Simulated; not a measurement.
# Mg4Sn4Sr4, r2SCAN: a self-consistent calculation at fixed positions

Program: an electronic-structure code (development build), plane waves with its own PAW datasets. The cell is a slab in vacuum. It was generated, and needn't be a real material.

## Input

Lengths are in Å, energies in eV and positions fractional. Keys for the starting density, mixing and convergence are left out.

```yaml
crystal:
  lattice:
    - [8.722415, 0.0, 0.0]
    - [0.060254, -4.909632, 0.0]
    - [0.0, 0.0, 19.154536]
  atoms:
    - { symbol: Mg, position: [0.058042, 0.269059, 0.102027] }
    - { symbol: Mg, position: [0.556584, 0.769842, 0.179317] }
    - { symbol: Mg, position: [0.403107, 0.265985, 0.305794] }
    - { symbol: Mg, position: [0.942414, 0.743533, 0.393285] }
    - { symbol: Sn, position: [0.096707, 0.284932, 0.355195] }
    - { symbol: Sn, position: [0.57457, 0.739071, 0.330519] }
    - { symbol: Sn, position: [0.363909, 0.295224, 0.14417] }
    - { symbol: Sn, position: [0.917259, 0.798649, 0.14111] }
    - { symbol: Sr, position: [0.686975, 0.226226, 0.036155] }
    - { symbol: Sr, position: [0.179749, 0.725355, 0.23853] }
    - { symbol: Sr, position: [0.799315, 0.240209, 0.253695] }
    - { symbol: Sr, position: [0.30964, 0.745011, 0.02632] }
kpoints:
  mp_grid: { grid: [2, 4, 1], shift: [0.5, 0.0, 0.0] }
magnetization:
  spin_polarized: false
scf:
  occupations: { method: fermi_dirac, width: 0.0574 }
  lower_state_search: "off"
hamiltonian:
  pseudopotentials: { kind: paw }
  xc: r2scan
basis:
  ecutwfc: 500
```

## Result

- Free energy: -46082.1403 eV per cell, -3840.1784 eV per atom (its zero depends on the PAW datasets)
- Energy extrapolated to zero smearing: -46082.0818 eV per cell
- Valence electrons: 136
- k-points at the start of the run: 4
- Spin: not polarised

Electrons near each atom are the smooth valence density's integral over a sphere (radii in Å: Mg 1.40, Sn 1.40, Sr 1.40). The spheres may overlap, only waves up to 11 Å⁻¹ are summed, and the values aren't ionic charges.

| Atom | Electrons |
|---|---|
| Mg 1 | 8.94 |
| Mg 2 | 8.86 |
| Mg 3 | 8.89 |
| Mg 4 | 8.74 |
| Sn 5 | 12.34 |
| Sn 6 | 12.25 |
| Sn 7 | 12.39 |
| Sn 8 | 12.38 |
| Sr 9 | 7.94 |
| Sr 10 | 8.11 |
| Sr 11 | 8.04 |
| Sr 12 | 7.98 |

Long-wave Fourier components of the smooth valence density, as its integral over the cell times exp(-iG·r), in electrons:

| h k l | d, Å | Re | Im |
|---|---|---|---|
| 0 0 1 | 19.154 | 22.5 | -98.0 |
| 0 0 2 | 9.577 | -25.9 | -10.8 |
| 1 0 0 | 8.722 | 2.63 | -6.79 |
| 1 0 1 | 7.938 | -10.6 | -4.05 |
| 1 0 -1 | 7.938 | -1.51 | -2.16 |
| 1 0 2 | 6.449 | 4.92 | 2.22 |
| 1 0 -2 | 6.449 | 8.84 | -1.05 |
| 0 0 3 | 6.385 | 13.2 | -18.2 |
| 1 0 3 | 5.152 | -7.80 | -19.2 |
| 1 0 -3 | 5.152 | -4.19 | 16.1 |
| 0 1 0 | 4.910 | -3.99 | 0.10 |
| 0 0 4 | 4.789 | -26.4 | -15.5 |
| 0 1 1 | 4.756 | 3.34 | -0.85 |
| 0 1 -1 | 4.756 | 2.56 | -7.93 |

This state isn't known to be the ground state.
